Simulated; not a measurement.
# LuPtZr4Br4, RPBE: a self-consistent calculation at fixed positions

Program: an electronic-structure code (development build), plane waves with its own PAW datasets. The cell is a stack of two films. It was generated, and needn't be a real material.

## Input

Lengths are in Å, energies in eV and positions fractional. Keys for the starting density, mixing and convergence are left out.

```yaml
crystal:
  lattice:
    - [3.35599, -0.000807, -0.00463]
    - [-0.846747, 3.093058, 0.064484]
    - [-0.029106, 0.426915, 21.73326]
  atoms:
    - { symbol: Lu, position: [0.687023, 0.585407, 0.042492] }
    - { symbol: Pt, position: [0.218584, 0.105567, 0.120317] }
    - { symbol: Zr, position: [0.068132, 0.176887, 0.233961] }
    - { symbol: Zr, position: [0.763277, 0.557013, 0.634384] }
    - { symbol: Zr, position: [0.427662, 0.916911, 0.53708] }
    - { symbol: Zr, position: [0.057834, 0.15434, 0.93634] }
    - { symbol: Br, position: [0.06496, 0.174941, 0.450787] }
    - { symbol: Br, position: [0.720826, 0.504469, 0.861736] }
    - { symbol: Br, position: [0.373173, 0.814181, 0.321974] }
    - { symbol: Br, position: [0.071954, 0.206704, 0.71541] }
kpoints:
  mp_grid: { grid: [6, 6, 1], shift: [0.5, 0.5, 0.0] }
magnetization:
  spin_polarized: false
scf:
  occupations: { method: fermi_dirac, width: 0.1158 }
  lower_state_search: "off"
hamiltonian:
  pseudopotentials: { kind: paw }
  xc: rpbe
basis:
  ecutwfc: 420
```

## Result

- Free energy: -55206.1270 eV per cell, -5520.6127 eV per atom (its zero depends on the PAW datasets)
- Energy extrapolated to zero smearing: -55205.9961 eV per cell
- Valence electrons: 119
- k-points at the start of the run: 18
- Spin: not polarised

Electrons near each atom are the smooth valence density's integral over a sphere (radii in Å: Lu 1.40, Pt 1.40, Zr 1.40, Br 1.40). The spheres may overlap, only waves up to 11 Å⁻¹ are summed, and the values aren't ionic charges.

| Atom | Electrons |
|---|---|
| Lu 1 | 23.19 |
| Pt 2 | 17.09 |
| Zr 3 | 10.07 |
| Zr 4 | 10.26 |
| Zr 5 | 10.20 |
| Zr 6 | 10.28 |
| Br 7 | 6.27 |
| Br 8 | 6.38 |
| Br 9 | 6.23 |
| Br 10 | 6.31 |

Long-wave Fourier components of the smooth valence density, as its integral over the cell times exp(-iG·r), in electrons:

| h k l | d, Å | Re | Im |
|---|---|---|---|
| 0 0 1 | 21.720 | 23.0 | -10.7 |
| 0 0 2 | 10.860 | 21.7 | -27.4 |
| 0 0 3 | 7.240 | 7.58 | -2.01 |
| 0 0 4 | 5.430 | -1.05 | -11.1 |
| 0 0 5 | 4.344 | -14.3 | -14.4 |
| 0 0 6 | 3.620 | -7.24 | -7.65 |
| 1 0 0 | 3.237 | 5.06 | 2.00 |
| 1 0 1 | 3.205 | -9.31 | 7.82 |
| 1 0 -1 | 3.197 | 16.2 | 8.88 |
| 1 0 2 | 3.109 | -8.79 | 16.8 |
| 0 0 7 | 3.103 | -6.43 | -3.05 |
| 1 0 -2 | 3.095 | -13.0 | 7.65 |
| 0 1 0 | 3.091 | -0.18 | -6.01 |
| 0 1 1 | 3.077 | -13.6 | -13.3 |

This state isn't known to be the ground state.
